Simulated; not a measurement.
# WCu2S4, r2SCAN: a self-consistent calculation at fixed positions

Program: an electronic-structure code (development build), plane waves with its own PAW datasets. The cell is a slab in vacuum. It was generated, and needn't be a real material.

## Input

Lengths are in Å, energies in eV and positions fractional. Keys for the starting density, mixing and convergence are left out.

```yaml
crystal:
  lattice:
    - [5.418556, 0.0, 0.0]
    - [-0.001596, -5.419421, 0.0]
    - [0.0, 0.0, 20.92260166]
  atoms:
    - { symbol: W, position: [0.449588, 0.446007, 0.59269771], spin: 1.0 }
    - { symbol: Cu, position: [0.939959, 0.433153, 0.5905673], spin: 1.0 }
    - { symbol: Cu, position: [0.420996, 0.925592, 0.59374077], spin: 1.0 }
    - { symbol: S, position: [0.680197, 0.673135, 0.53444892] }
    - { symbol: S, position: [0.178802, 0.719165, 0.40625923] }
    - { symbol: S, position: [0.205543, 0.197026, 0.53156868] }
    - { symbol: S, position: [0.703993, 0.173543, 0.41001258] }
kpoints:
  mp_grid: { grid: [4, 4, 1], shift: [0.5, 0.5, 0.0] }
magnetization:
  spin_polarized: true
scf:
  occupations: { method: methfessel_paxton, width: 0.0106 }
hamiltonian:
  pseudopotentials: { kind: paw }
  xc: r2scan
efield:
  axis: 3
  dipole_correction: true
basis:
  ecutwfc: 500
```

## Result

- Free energy: -27274.1173 eV per cell, -3896.3025 eV per atom (its zero depends on the PAW datasets)
- Energy extrapolated to zero smearing: -27274.1173 eV per cell
- Valence electrons: 76
- k-points at the start of the run: 8
- Spin: collinear
- Total spin moment of the cell: about -2.0 μB

Electrons near each atom are the smooth valence density's integral over a sphere (radii in Å: W 1.40, Cu 1.40, S 1.32). The spheres may overlap, only waves up to 11 Å⁻¹ are summed, and the values aren't ionic charges. The spin moments are the program's own, from other spheres that don't overlap.

| Atom | Electrons | Spin moment, μB |
|---|---|---|
| W 1 | 12.58 | 0.70 |
| Cu 2 | 18.54 | -0.01 |
| Cu 3 | 18.50 | -0.01 |
| S 4 | 5.54 | -0.05 |
| S 5 | 4.71 | -1.76 |
| S 6 | 5.40 | -0.02 |
| S 7 | 4.71 | -1.75 |

Long-wave Fourier components of the smooth valence density, as its integral over the cell times exp(-iG·r), in electrons:

| h k l | d, Å | Re | Im |
|---|---|---|---|
| 0 0 1 | 20.923 | -64.5 | 24.2 |
| 0 0 2 | 10.461 | 34.8 | -40.1 |
| 0 0 3 | 6.974 | 1.36 | 43.1 |
| 0 1 0 | 5.419 | -10.3 | -2.80 |
| 1 0 0 | 5.419 | -9.78 | -5.34 |
| 0 1 1 | 5.246 | 10.5 | -3.96 |
| 0 1 -1 | 5.246 | 6.98 | 8.97 |
| 1 0 1 | 5.245 | 11.0 | -1.76 |
| 1 0 -1 | 5.245 | 4.95 | 10.5 |
| 0 0 4 | 5.231 | -30.9 | -33.2 |
| 0 1 2 | 4.812 | -7.49 | 8.87 |
| 0 1 -2 | 4.812 | -1.82 | -12.3 |
| 1 0 2 | 4.811 | -8.38 | 7.79 |
| 1 0 -2 | 4.811 | 1.44 | -11.5 |

This state isn't known to be the ground state.
